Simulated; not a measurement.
# Yb4Ir4Pd4, LDA +U: a self-consistent calculation at fixed positions

Program: an electronic-structure code (development build), plane waves with its own PAW datasets. The cell is a known structure type with other elements put in, at an estimated volume. It was generated, and needn't be a real material.

## Input

Lengths are in Å, energies in eV and positions fractional. Keys for the starting density, mixing and convergence are left out.

```yaml
crystal:
  lattice:
    - [7.238253, 0.0, 0.0]
    - [0.0, 4.210572, 0.0]
    - [0.0, 0.0, 8.439998]
  atoms:
    - { symbol: Yb, position: [0.03129, 0.25, 0.67482] }
    - { symbol: Yb, position: [0.46871, 0.75, 0.17482] }
    - { symbol: Yb, position: [0.53129, 0.25, 0.82518] }
    - { symbol: Yb, position: [0.96871, 0.75, 0.32518] }
    - { symbol: Ir, position: [0.1393, 0.25, 0.0612] }
    - { symbol: Ir, position: [0.3607, 0.75, 0.5612] }
    - { symbol: Ir, position: [0.6393, 0.25, 0.4388] }
    - { symbol: Ir, position: [0.8607, 0.75, 0.9388] }
    - { symbol: Pd, position: [0.26713, 0.25, 0.37288] }
    - { symbol: Pd, position: [0.23287, 0.75, 0.87288] }
    - { symbol: Pd, position: [0.76713, 0.25, 0.12712] }
    - { symbol: Pd, position: [0.73287, 0.75, 0.62712] }
kpoints:
  mp_grid: { grid: [3, 4, 2], shift: [0.0, 0.0, 0.5] }
magnetization:
  spin_polarized: false
scf:
  occupations: { method: fermi_dirac }
hamiltonian:
  pseudopotentials: { kind: paw }
  xc: lda
  hubbard:
    projectors: all-electron-ortho-atomic
    sites: [{ species: Yb, l: f, u_eff: 3.57 }]
basis:
  ecutwfc: 420
```

## Result

- Free energy: -128273.4799 eV per cell, -10689.4567 eV per atom (its zero depends on the PAW datasets)
- Energy extrapolated to zero smearing: -128273.1439 eV per cell
- Valence electrons: 236
- k-points at the start of the run: 6
- Spin: not polarised

Electrons near each atom are the smooth valence density's integral over a sphere (radii in Å: Yb 1.40, Ir 1.40, Pd 1.40). The spheres may overlap, only waves up to 11 Å⁻¹ are summed, and the values aren't ionic charges.

| Atom | Electrons |
|---|---|
| Yb 1 | 22.06 |
| Yb 2 | 22.06 |
| Yb 3 | 22.06 |
| Yb 4 | 22.06 |
| Ir 5 | 15.68 |
| Ir 6 | 15.68 |
| Ir 7 | 15.68 |
| Ir 8 | 15.68 |
| Pd 9 | 17.30 |
| Pd 10 | 17.30 |
| Pd 11 | 17.30 |
| Pd 12 | 17.30 |

Eigenvalues of the Hubbard occupation matrices (for one spin):

- Yb 1 4f: 0.98 0.98 0.98 0.98 0.99 0.99 0.99
- Yb 2 4f: 0.98 0.98 0.98 0.98 0.99 0.99 0.99
- Yb 3 4f: 0.98 0.98 0.98 0.98 0.99 0.99 0.99
- Yb 4 4f: 0.98 0.98 0.98 0.98 0.99 0.99 0.99

Long-wave Fourier components of the smooth valence density, as its integral over the cell times exp(-iG·r), in electrons:

| h k l | d, Å | Re | Im |
|---|---|---|---|
| 1 0 1 | 5.494 | 1.41 | 0.00 |
| 1 0 -1 | 5.494 | 1.41 | 0.00 |
| 0 0 2 | 4.220 | -10.1 | 0.00 |
| 0 1 1 | 3.768 | 9.08 | 0.00 |
| 0 1 -1 | 3.768 | -9.08 | 0.00 |
| 1 0 2 | 3.646 | 16.2 | 0.00 |
| 1 0 -2 | 3.646 | -16.2 | 0.00 |
| 2 0 0 | 3.619 | 6.95 | 0.00 |
| 1 1 1 | 3.342 | 9.91 | 0.00 |
| 1 1 -1 | 3.342 | 9.91 | 0.00 |
| 1 -1 1 | 3.342 | -9.91 | 0.00 |
| 1 -1 -1 | 3.342 | -9.91 | 0.00 |
| 2 0 1 | 3.326 | 15.3 | 0.00 |
| 2 0 -1 | 3.326 | -15.3 | 0.00 |

This state isn't known to be the ground state.
